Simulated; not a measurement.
# GdZn5, r2SCAN: a self-consistent calculation at fixed positions

Program: an electronic-structure code (development build), plane waves with its own PAW datasets. The cell is strained, with displaced atoms. It was generated, and needn't be a real material.

## Input

Lengths are in Å, energies in eV and positions fractional. Keys for the starting density, mixing and convergence are left out.

```yaml
crystal:
  lattice:
    - [2.703403, 4.652666, -0.011791]
    - [-2.845808, 4.734884, -0.129361]
    - [0.09206, -0.063812, 4.257117]
  atoms:
    - { symbol: Gd, position: [0.9586, 0.019781, 0.030608] }
    - { symbol: Zn, position: [0.541493, 0.469836, 0.487801] }
    - { symbol: Zn, position: [0.509167, 0.965464, 0.503905] }
    - { symbol: Zn, position: [0.035715, 0.472026, 0.526457] }
    - { symbol: Zn, position: [0.30648, 0.302195, 0.971993] }
    - { symbol: Zn, position: [0.659354, 0.655334, 0.013304] }
kpoints:
  mp_grid: { grid: [4, 4, 4], shift: [0.5, 0.5, 0.0] }
magnetization:
  spin_polarized: true
scf:
  occupations: { method: fermi_dirac }
hamiltonian:
  pseudopotentials: { kind: paw }
  xc: r2scan
basis:
  ecutwfc: 500
```

## Result

- Free energy: -25975.8240 eV per cell, -4329.3040 eV per atom (its zero depends on the PAW datasets)
- Energy extrapolated to zero smearing: -25975.7887 eV per cell
- Valence electrons: 78
- k-points at the start of the run: 32
- Spin: collinear
- Total spin moment of the cell: about 7.4 μB

Electrons near each atom are the smooth valence density's integral over a sphere (radii in Å: Gd 1.40, Zn 1.40). The spheres may overlap, only waves up to 11 Å⁻¹ are summed, and the values aren't ionic charges. The spin moments are the program's own, from other spheres that don't overlap.

| Atom | Electrons | Spin moment, μB |
|---|---|---|
| Gd 1 | 15.60 | 7.14 |
| Zn 2 | 11.33 | 0.00 |
| Zn 3 | 11.33 | -0.01 |
| Zn 4 | 11.35 | -0.01 |
| Zn 5 | 11.37 | 0.00 |
| Zn 6 | 11.38 | 0.00 |

Long-wave Fourier components of the smooth valence density, as its integral over the cell times exp(-iG·r), in electrons:

| h k l | d, Å | Re | Im |
|---|---|---|---|
| 0 1 0 | 4.835 | -5.36 | -4.51 |
| 1 0 0 | 4.713 | -5.78 | 3.57 |
| 1 1 0 | 4.691 | -8.33 | -2.92 |
| 0 0 1 | 4.253 | 2.93 | -0.48 |
| 0 1 -1 | 3.278 | 9.78 | 1.73 |
| 1 1 -1 | 3.197 | 10.4 | 5.74 |
| 1 0 1 | 3.191 | 14.4 | 0.91 |
| 1 0 -1 | 3.125 | 8.09 | 1.43 |
| 0 1 1 | 3.114 | 13.0 | -3.64 |
| 1 1 1 | 3.106 | 7.31 | -4.78 |
| 1 -1 0 | 2.772 | 17.0 | 5.04 |
| 1 2 0 | 2.758 | 16.7 | 3.00 |
| 2 1 0 | 2.691 | 15.9 | 14.5 |
| 0 2 0 | 2.417 | 19.9 | 3.99 |

This state isn't known to be the ground state.
